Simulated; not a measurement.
# Tl2BiDyO6B, a composed functional: a self-consistent calculation at fixed positions

Program: an electronic-structure code (development build), plane waves with its own PAW datasets. The cell is a crystal's, with a point defect. It was generated, and needn't be a real material.

## Input

Lengths are in Å, energies in eV and positions fractional. Keys for the starting density, mixing and convergence are left out.

```yaml
crystal:
  lattice:
    - [-0.017265, 4.375756, 4.272997]
    - [4.324141, 0.216454, 4.039277]
    - [4.432441, 4.250335, 0.108155]
  atoms:
    - { symbol: Tl, position: [0.250644, 0.24968, 0.253449] }
    - { symbol: Tl, position: [0.752018, 0.754975, 0.746119] }
    - { symbol: Bi, position: [0.005233, 0.998838, 0.997623] }
    - { symbol: Dy, position: [0.50098, 0.497381, 0.503196] }
    - { symbol: O, position: [0.754598, 0.238387, 0.248963] }
    - { symbol: O, position: [0.248207, 0.756744, 0.235948] }
    - { symbol: O, position: [0.240543, 0.757732, 0.752523] }
    - { symbol: O, position: [0.757853, 0.237908, 0.765607] }
    - { symbol: O, position: [0.236329, 0.250452, 0.763133] }
    - { symbol: O, position: [0.763682, 0.756704, 0.238622] }
    - { symbol: B, position: [0.387496, 0.039619, 0.615333] }
kpoints:
  mp_grid: { grid: [4, 4, 4], shift: [0.0, 0.5, 0.0] }
magnetization:
  spin_polarized: false
scf:
  occupations: { method: fermi_dirac }
  lower_state_search: "off"
hamiltonian:
  pseudopotentials: { kind: paw }
  xc: { exchange: { slater: 0.16, pbe: 0.84 }, correlation: lyp }
basis:
  ecutwfc: 420
```

## Result

- Free energy: -49131.8660 eV per cell, -4466.5333 eV per atom (its zero depends on the PAW datasets)
- Energy extrapolated to zero smearing: -49131.4716 eV per cell
- Valence electrons: 100
- k-points at the start of the run: 32
- Spin: not polarised

Electrons near each atom are the smooth valence density's integral over a sphere (radii in Å: Tl 1.40, Bi 1.40, Dy 1.40, O 0.95, B 1.15). The spheres may overlap, only waves up to 11 Å⁻¹ are summed, and the values aren't ionic charges.

| Atom | Electrons |
|---|---|
| Tl 1 | 11.24 |
| Tl 2 | 11.24 |
| Bi 3 | 13.54 |
| Dy 4 | 18.26 |
| O 5 | 5.60 |
| O 6 | 5.67 |
| O 7 | 5.64 |
| O 8 | 5.67 |
| O 9 | 5.84 |
| O 10 | 5.71 |
| B 11 | 3.07 |

Long-wave Fourier components of the smooth valence density, as its integral over the cell times exp(-iG·r), in electrons:

| h k l | d, Å | Re | Im |
|---|---|---|---|
| 1 0 0 | 5.030 | -4.90 | -1.40 |
| 1 1 1 | 5.001 | -1.63 | -0.46 |
| 0 0 1 | 4.818 | -5.13 | 1.60 |
| 0 1 0 | 4.659 | -1.26 | -0.60 |
| 0 1 1 | 4.385 | 17.0 | 1.79 |
| 1 0 1 | 4.193 | 19.6 | -0.19 |
| 1 1 0 | 4.090 | 16.2 | 0.01 |
| 1 1 2 | 3.066 | 25.0 | 0.06 |
| 2 1 1 | 3.057 | 24.4 | -0.63 |
| 1 0 -1 | 3.038 | 25.9 | 0.63 |
| 1 -1 0 | 2.996 | 24.4 | -1.01 |
| 1 2 1 | 2.946 | 25.9 | -0.81 |
| 0 1 -1 | 2.814 | 22.6 | -0.18 |
| 1 -1 -1 | 2.644 | -4.64 | 0.60 |

This state isn't known to be the ground state.
